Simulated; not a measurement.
# Li9Al4, a composed functional: a self-consistent calculation at fixed positions

Program: an electronic-structure code (development build), plane waves with its own PAW datasets. The cell is strained, with displaced atoms. It was generated, and needn't be a real material.

## Input

Lengths are in Å, energies in eV and positions fractional. Keys for the starting density, mixing and convergence are left out.

```yaml
crystal:
  lattice:
    - [0.038967, 4.405764, -0.068034]
    - [-7.650997, -2.34979, 5.056271]
    - [1.629799, -0.063951, 5.089576]
  atoms:
    - { symbol: Li, position: [0.811729, 0.538597, 0.845827] }
    - { symbol: Li, position: [0.187599, 0.430103, 0.208427] }
    - { symbol: Al, position: [0.921011, 0.732503, 0.199042] }
    - { symbol: Al, position: [0.173991, 0.311986, 0.783516] }
    - { symbol: Li, position: [0.858055, 0.815063, 0.659227] }
    - { symbol: Li, position: [0.063474, 0.148987, 0.36752] }
    - { symbol: Li, position: [0.504743, 0.069704, 0.715014] }
    - { symbol: Li, position: [0.444818, 0.919568, 0.343437] }
    - { symbol: Al, position: [0.695549, 0.245931, 0.134009] }
    - { symbol: Al, position: [0.34587, 0.740699, 0.969106] }
    - { symbol: Li, position: [0.699933, 0.382505, 0.494128] }
    - { symbol: Li, position: [0.323744, 0.617833, 0.529056] }
    - { symbol: Li, position: [0.062891, 0.046117, 0.974204] }
kpoints:
  mp_grid: { grid: [4, 2, 4], shift: [0.5, 0.5, 0.5] }
magnetization:
  spin_polarized: false
scf:
  occupations: { method: fermi_dirac, width: 0.1416 }
  lower_state_search: "off"
hamiltonian:
  pseudopotentials: { kind: paw }
  xc: { exchange: rpw86, correlation: lyp }
basis:
  ecutwfc: 420
```

## Result

- Free energy: -4051.1844 eV per cell, -311.6296 eV per atom (its zero depends on the PAW datasets)
- Energy extrapolated to zero smearing: -4051.0728 eV per cell
- Valence electrons: 39
- k-points at the start of the run: 16
- Spin: not polarised

Electrons near each atom are the smooth valence density's integral over a sphere (radii in Å: Li 1.40, Al 1.40). The spheres may overlap, only waves up to 11 Å⁻¹ are summed, and the values aren't ionic charges.

| Atom | Electrons |
|---|---|
| Li 1 | 2.73 |
| Li 2 | 2.82 |
| Al 3 | 2.18 |
| Al 4 | 2.06 |
| Li 5 | 2.77 |
| Li 6 | 2.87 |
| Li 7 | 2.63 |
| Li 8 | 2.69 |
| Al 9 | 2.10 |
| Al 10 | 2.20 |
| Li 11 | 2.80 |
| Li 12 | 2.78 |
| Li 13 | 2.81 |

Long-wave Fourier components of the smooth valence density, as its integral over the cell times exp(-iG·r), in electrons:

| h k l | d, Å | Re | Im |
|---|---|---|---|
| 0 1 0 | 8.797 | -0.29 | -0.67 |
| 0 0 1 | 5.147 | -1.31 | 0.03 |
| 0 1 1 | 5.076 | -0.94 | -0.28 |
| 0 2 0 | 4.399 | 0.67 | -0.43 |
| 1 -1 0 | 4.299 | -0.81 | 0.13 |
| 1 0 0 | 4.245 | 1.92 | -1.00 |
| 0 1 -1 | 3.999 | 2.18 | -0.24 |
| 0 2 1 | 3.901 | 2.85 | -0.40 |
| 1 -2 0 | 3.567 | 1.03 | -0.07 |
| 1 1 0 | 3.478 | -0.83 | -2.10 |
| 1 -1 -1 | 3.440 | -2.25 | -2.08 |
| 1 0 1 | 3.357 | -0.23 | -1.35 |
| 1 -2 -1 | 3.208 | -2.11 | -0.61 |
| 1 0 -1 | 3.199 | 6.72 | 0.39 |

This state isn't known to be the ground state.
